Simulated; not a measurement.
# Pb2Cd2, PBE0 with spin-orbit coupling: a self-consistent calculation at fixed positions

Program: an electronic-structure code (development build), plane waves with its own PAW datasets. The cell is a known structure type with other elements put in, at an estimated volume. It was generated, and needn't be a real material.

## Input

Lengths are in Å, energies in eV and positions fractional. Keys for the starting density, mixing and convergence are left out.

```yaml
crystal:
  lattice:
    - [5.036594, 0.0, 0.0]
    - [0.0, 5.036594, 0.0]
    - [0.0, 0.0, 4.801117]
  atoms:
    - { symbol: Pb, position: [0.0, 0.5, 0.393] }
    - { symbol: Pb, position: [0.5, 0.0, 0.607] }
    - { symbol: Cd, position: [0.0, 0.0, 0.0] }
    - { symbol: Cd, position: [0.5, 0.5, 0.0] }
kpoints:
  mp_grid: { grid: [2, 2, 2], shift: [0, 0, 0] }
magnetization:
  noncollinear: true
  spin_orbit: true
scf:
  occupations: { method: fermi_dirac, width: 0.0543 }
hamiltonian:
  pseudopotentials: { kind: paw_fr }
  xc: pbe0
basis:
  ecutwfc: 420
```

## Result

The hybrid ran on the mesh above. Its free energy and density were then corrected to a 4×4×4 mesh, by adding the change that a PBE run showed between the two meshes.

- Free energy: -40347.9284 eV per cell, -10086.9821 eV per atom (its zero depends on the PAW datasets)
- Valence electrons: 68
- k-points at the start of the run: 6
- Spin: spinor wavefunctions, with every site's spin moment under 0.01 μB

Electrons near each atom are the smooth valence density's integral over a sphere (radii in Å: Pb 1.40, Cd 1.40). The spheres may overlap, only waves up to 11 Å⁻¹ are summed, and the values aren't ionic charges.

| Atom | Electrons |
|---|---|
| Pb 1 | 11.99 |
| Pb 2 | 11.99 |
| Cd 3 | 18.59 |
| Cd 4 | 18.59 |

Long-wave Fourier components of the smooth valence density, as its integral over the cell times exp(-iG·r), in electrons:

| h k l | d, Å | Re | Im |
|---|---|---|---|
| 0 0 1 | 4.801 | 17.0 | 0.00 |
| 1 1 0 | 3.561 | 12.2 | 0.00 |
| 1 -1 0 | 3.561 | 12.2 | 0.00 |
| 0 1 1 | 3.475 | 0.00 | 10.7 |
| 0 1 -1 | 3.475 | 0.00 | -10.7 |
| 1 0 1 | 3.475 | 0.00 | -10.7 |
| 1 0 -1 | 3.475 | 0.00 | 10.7 |
| 1 1 1 | 2.860 | 37.1 | 0.00 |
| 1 1 -1 | 2.860 | 37.1 | 0.00 |
| 1 -1 1 | 2.860 | 37.1 | 0.00 |
| 1 -1 -1 | 2.860 | 37.1 | 0.00 |
| 0 2 0 | 2.518 | 35.6 | 0.00 |
| 2 0 0 | 2.518 | 35.6 | 0.00 |
| 0 0 2 | 2.401 | 25.1 | 0.00 |

This state isn't known to be the ground state.
